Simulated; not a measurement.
# Sn2As2Na2, PBE0: a self-consistent calculation at fixed positions

Program: an electronic-structure code (development build), plane waves with its own PAW datasets. The cell is strained, with displaced atoms. It was generated, and needn't be a real material.

## Input

Lengths are in Å, energies in eV and positions fractional. Keys for the starting density, mixing and convergence are left out.

```yaml
crystal:
  lattice:
    - [2.133239, 3.523124, 0.014633]
    - [-1.96596, 3.426546, -0.042006]
    - [0.165981, -0.046312, 11.905586]
  atoms:
    - { symbol: Sn, position: [0.993149, 0.007584, 0.364097] }
    - { symbol: Sn, position: [0.002014, 0.973613, 0.859854] }
    - { symbol: As, position: [0.363149, 0.310484, 0.471027] }
    - { symbol: As, position: [0.663076, 0.674123, 0.971585] }
    - { symbol: Na, position: [0.687358, 0.673028, 0.641139] }
    - { symbol: Na, position: [0.347701, 0.316739, 0.137532] }
kpoints:
  mp_grid: { grid: [3, 3, 1], shift: [0, 0, 0] }
magnetization:
  spin_polarized: false
scf:
  occupations: { method: gaussian, width: 0.0446 }
hamiltonian:
  pseudopotentials: { kind: paw }
  xc: pbe0
basis:
  ecutwfc: 420
```

## Result

The hybrid ran on the mesh above. Its free energy and density were then corrected to a 5×5×2 mesh, by adding the change that a PBE run showed between the two meshes.

- Free energy: -24745.0821 eV per cell, -4124.1804 eV per atom (its zero depends on the PAW datasets)
- Valence electrons: 76
- k-points at the start of the run: 5
- Spin: not polarised

Electrons near each atom are the smooth valence density's integral over a sphere (radii in Å: Sn 1.40, As 1.40, Na 1.40). The spheres may overlap, only waves up to 11 Å⁻¹ are summed, and the values aren't ionic charges.

| Atom | Electrons |
|---|---|
| Sn 1 | 12.24 |
| Sn 2 | 12.22 |
| As 3 | 14.12 |
| As 4 | 14.11 |
| Na 5 | 8.19 |
| Na 6 | 8.19 |

Long-wave Fourier components of the smooth valence density, as the integral over the cell of the density times exp(-iG·r), in electrons:

| h k l | d, Å | Re | Im |
|---|---|---|---|
| 0 0 1 | 11.902 | -0.11 | 0.31 |
| 0 0 2 | 5.951 | 18.3 | 17.0 |
| 0 0 3 | 3.967 | -0.09 | -1.19 |
| 1 0 0 | 3.603 | -1.20 | 2.08 |
| 1 1 0 | 3.472 | -0.66 | 2.35 |
| 1 0 1 | 3.468 | -11.8 | 10.9 |
| 0 1 0 | 3.455 | 2.95 | 0.47 |
| 1 0 -1 | 3.429 | 12.4 | 7.96 |
| 0 1 -1 | 3.344 | 13.5 | 13.0 |
| 1 1 -1 | 3.341 | -11.3 | -9.69 |
| 1 1 1 | 3.325 | 10.5 | -11.2 |
| 0 1 1 | 3.294 | -15.4 | 12.0 |
| 1 0 2 | 3.110 | -13.0 | 19.2 |
| 1 0 -2 | 3.055 | -13.1 | -17.8 |

This state isn't known to be the ground state.
